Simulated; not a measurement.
# Br2AsBa4, PBE with spin-orbit coupling: a self-consistent calculation at fixed positions

Program: an electronic-structure code (development build), plane waves with its own PAW datasets. The cell is a known structure type with other elements put in, at an estimated volume. It was generated, and needn't be a real material.

## Input

Lengths are in Å, energies in eV and positions fractional. Keys for the starting density, mixing and convergence are left out.

```yaml
crystal:
  lattice:
    - [0.0, 5.292742, 0.0]
    - [5.292742, 0.0, 0.0]
    - [2.646371, 2.646371, -8.385359]
  atoms:
    - { symbol: Br, position: [0.35614, 0.35614, 0.28772] }
    - { symbol: Br, position: [0.64386, 0.64386, 0.71228] }
    - { symbol: As, position: [0.0, 0.0, 0.0] }
    - { symbol: Ba, position: [0.15489, 0.15489, 0.69022] }
    - { symbol: Ba, position: [0.84511, 0.84511, 0.30978] }
    - { symbol: Ba, position: [0.5, 0.0, 0.0] }
    - { symbol: Ba, position: [0.0, 0.5, 0.0] }
kpoints:
  mp_grid: { grid: [4, 4, 2], shift: [0.5, 0.5, 0.0] }
magnetization:
  noncollinear: true
  spin_orbit: true
scf:
  occupations: { method: fermi_dirac }
hamiltonian:
  pseudopotentials: { kind: paw_fr }
  xc: pbe
basis:
  ecutwfc: 420
```

## Result

- Free energy: -34242.2185 eV per cell, -4891.7455 eV per atom (its zero depends on the PAW datasets)
- Energy extrapolated to zero smearing: -34242.1196 eV per cell
- Valence electrons: 69
- k-points at the start of the run: 12
- Spin: spinor wavefunctions, with every site's spin moment under 0.01 μB

Electrons near each atom are the smooth valence density's integral over a sphere (radii in Å: Br 1.40, As 1.40, Ba 1.40). The spheres may overlap, only waves up to 11 Å⁻¹ are summed, and the values aren't ionic charges.

| Atom | Electrons |
|---|---|
| Br 1 | 6.05 |
| Br 2 | 6.05 |
| As 3 | 15.03 |
| Ba 4 | 7.55 |
| Ba 5 | 7.55 |
| Ba 6 | 7.69 |
| Ba 7 | 7.69 |

Long-wave Fourier components of the smooth valence density, as its integral over the cell times exp(-iG·r), in electrons:

| h k l | d, Å | Re | Im |
|---|---|---|---|
| 0 0 1 | 8.385 | 22.2 | 0.00 |
| 0 1 0 | 5.047 | 14.2 | 0.00 |
| 0 1 1 | 5.047 | 14.2 | 0.00 |
| 1 0 0 | 5.047 | 14.2 | 0.00 |
| 1 0 1 | 5.047 | 14.2 | 0.00 |
| 0 0 2 | 4.193 | 7.48 | 0.00 |
| 0 1 2 | 3.843 | 9.71 | 0.00 |
| 0 1 -1 | 3.843 | 9.70 | 0.00 |
| 1 0 2 | 3.843 | 9.71 | 0.00 |
| 1 0 -1 | 3.843 | 9.70 | 0.00 |
| 1 1 1 | 3.743 | 19.7 | 0.00 |
| 1 -1 0 | 3.743 | 19.7 | 0.00 |
| 1 1 0 | 3.418 | -2.30 | 0.00 |
| 1 1 2 | 3.418 | -2.30 | 0.00 |

This state isn't known to be the ground state.
